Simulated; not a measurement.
# Cr2Cl4, a composed functional: a self-consistent calculation at fixed positions

Program: an electronic-structure code (development build), plane waves with its own PAW datasets. The cell is a crystal's, with a point defect. It was generated, and needn't be a real material.

## Input

Lengths are in Å, energies in eV and positions fractional. Keys for the starting density, mixing and convergence are left out.

```yaml
crystal:
  lattice:
    - [6.270504, -0.053605, 0.19231]
    - [-0.059438, 6.643494, -0.155787]
    - [0.112283, -0.082033, 3.304729]
  atoms:
    - { symbol: Cr, position: [0.98707, 0.997424, 0.988093] }
    - { symbol: Cl, position: [0.507259, 0.494263, 0.516549] }
    - { symbol: Cl, position: [0.292936, 0.343036, 0.016186] }
    - { symbol: Cl, position: [0.732733, 0.638928, 0.989553] }
    - { symbol: Cl, position: [0.771232, 0.117763, 0.51059] }
    - { symbol: Cr, position: [0.240393, 0.864121, 0.510305] }
kpoints:
  mp_grid: { grid: [3, 3, 6], shift: [0.5, 0.0, 0.0] }
magnetization:
  spin_polarized: false
scf:
  occupations: { method: fermi_dirac, width: 0.0144 }
  lower_state_search: "off"
hamiltonian:
  pseudopotentials: { kind: paw }
  xc:
    exchange: { pbe: { weight: 1.0, kappa: 1.13, mu: 0.271 } }
    correlation: pbe
basis:
  ecutwfc: 420
```

## Result

- Free energy: -11162.8286 eV per cell, -1860.4714 eV per atom (its zero depends on the PAW datasets)
- Energy extrapolated to zero smearing: -11162.8259 eV per cell
- Valence electrons: 56
- k-points at the start of the run: 28
- Spin: not polarised

Electrons near each atom are the smooth valence density's integral over a sphere (radii in Å: Cr 1.40, Cl 1.28). The spheres may overlap, only waves up to 11 Å⁻¹ are summed, and the values aren't ionic charges.

| Atom | Electrons |
|---|---|
| Cr 1 | 13.31 |
| Cl 2 | 6.25 |
| Cl 3 | 6.18 |
| Cl 4 | 6.18 |
| Cl 5 | 6.33 |
| Cr 6 | 12.91 |

Long-wave Fourier components of the smooth valence density, as the integral over the cell of the density times exp(-iG·r), in electrons:

| h k l | d, Å | Re | Im |
|---|---|---|---|
| 0 1 0 | 6.637 | 12.2 | 4.99 |
| 1 0 0 | 6.260 | 6.05 | -5.08 |
| 1 -1 0 | 4.589 | 14.8 | -4.93 |
| 1 1 0 | 4.520 | 22.5 | -2.43 |
| 0 2 0 | 3.318 | 10.6 | 6.44 |
| 0 0 1 | 3.297 | 0.14 | 1.93 |
| 2 0 0 | 3.130 | -6.78 | 1.84 |
| 0 1 -1 | 3.010 | 0.65 | -5.46 |
| 1 0 1 | 2.997 | 9.99 | 6.84 |
| 1 -2 0 | 2.950 | -12.4 | 3.07 |
| 1 2 0 | 2.914 | 25.2 | 2.97 |
| 0 1 1 | 2.898 | -0.80 | -3.45 |
| 2 -1 0 | 2.848 | -2.43 | 5.49 |
| 1 0 -1 | 2.843 | 9.97 | 5.74 |

This state isn't known to be the ground state. Spin polarisation was switched off, and a magnetic state may lie much lower.
